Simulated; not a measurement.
# Au7Ga4Zn3, PBE: a self-consistent calculation at fixed positions

Program: an electronic-structure code (development build), plane waves with its own PAW datasets. The cell is a known structure type with other elements put in, at an estimated volume. It was generated, and needn't be a real material.

## Input

Lengths are in Å, energies in eV and positions fractional. Keys for the starting density, mixing and convergence are left out.

```yaml
crystal:
  lattice:
    - [6.043971, 3.489485, 1.834178]
    - [-6.043971, 3.489485, 1.834178]
    - [0.0, -6.978981, 1.834178]
  atoms:
    - { symbol: Au, position: [0.54, 0.54, 0.54] }
    - { symbol: Ga, position: [0.467, 0.648, 0.879] }
    - { symbol: Ga, position: [0.879, 0.467, 0.648] }
    - { symbol: Ga, position: [0.648, 0.879, 0.467] }
    - { symbol: Ga, position: [0.056, 0.056, 0.056] }
    - { symbol: Au, position: [0.851, 0.592, 0.028] }
    - { symbol: Au, position: [0.028, 0.851, 0.592] }
    - { symbol: Au, position: [0.592, 0.028, 0.851] }
    - { symbol: Zn, position: [0.539, 0.371, 0.097] }
    - { symbol: Zn, position: [0.097, 0.539, 0.371] }
    - { symbol: Zn, position: [0.371, 0.097, 0.539] }
    - { symbol: Au, position: [0.136, 0.383, 0.974] }
    - { symbol: Au, position: [0.974, 0.136, 0.383] }
    - { symbol: Au, position: [0.383, 0.974, 0.136] }
kpoints:
  mp_grid: { grid: [4, 4, 4], shift: [0.0, 0.0, 0.0] }
magnetization:
  spin_polarized: false
scf:
  occupations: { method: fermi_dirac }
  lower_state_search: "off"
hamiltonian:
  pseudopotentials: { kind: paw }
  xc: pbe
basis:
  ecutwfc: 420
```

## Result

- Free energy: -117135.9082 eV per cell, -8366.8506 eV per atom (its zero depends on the PAW datasets)
- Energy extrapolated to zero smearing: -117135.8534 eV per cell
- Valence electrons: 221
- k-points at the start of the run: 14
- Spin: not polarised

Electrons near each atom are the smooth valence density's integral over a sphere (radii in Å: Au 1.40, Ga 1.40, Zn 1.40). The spheres may overlap, only waves up to 11 Å⁻¹ are summed, and the values aren't ionic charges.

| Atom | Electrons |
|---|---|
| Au 1 | 18.00 |
| Ga 2 | 12.06 |
| Ga 3 | 12.06 |
| Ga 4 | 12.06 |
| Ga 5 | 12.19 |
| Au 6 | 17.94 |
| Au 7 | 17.94 |
| Au 8 | 17.94 |
| Zn 9 | 11.34 |
| Zn 10 | 11.34 |
| Zn 11 | 11.34 |
| Au 12 | 17.88 |
| Au 13 | 17.88 |
| Au 14 | 17.88 |

Long-wave Fourier components of the smooth valence density, as its integral over the cell times exp(-iG·r), in electrons:

| h k l | d, Å | Re | Im |
|---|---|---|---|
| 0 1 -1 | 6.044 | 4.43 | -3.44 |
| 1 0 -1 | 6.044 | 4.43 | 3.44 |
| 1 -1 0 | 6.044 | 4.43 | -3.44 |
| 0 0 1 | 4.871 | 2.87 | 2.12 |
| 0 1 0 | 4.871 | 2.87 | 2.12 |
| 1 0 0 | 4.871 | 2.87 | 2.12 |
| 1 1 -1 | 3.792 | -11.9 | -3.73 |
| 1 -1 1 | 3.792 | -11.9 | -3.73 |
| 1 -1 -1 | 3.792 | -11.9 | 3.73 |
| 1 1 -2 | 3.490 | 5.33 | 1.74 |
| 1 -2 1 | 3.490 | 5.33 | 1.74 |
| 2 -1 -1 | 3.490 | 5.33 | -1.74 |
| 0 1 -2 | 3.212 | -15.1 | 0.96 |
| 0 2 -1 | 3.212 | 8.98 | 0.76 |

This state isn't known to be the ground state.
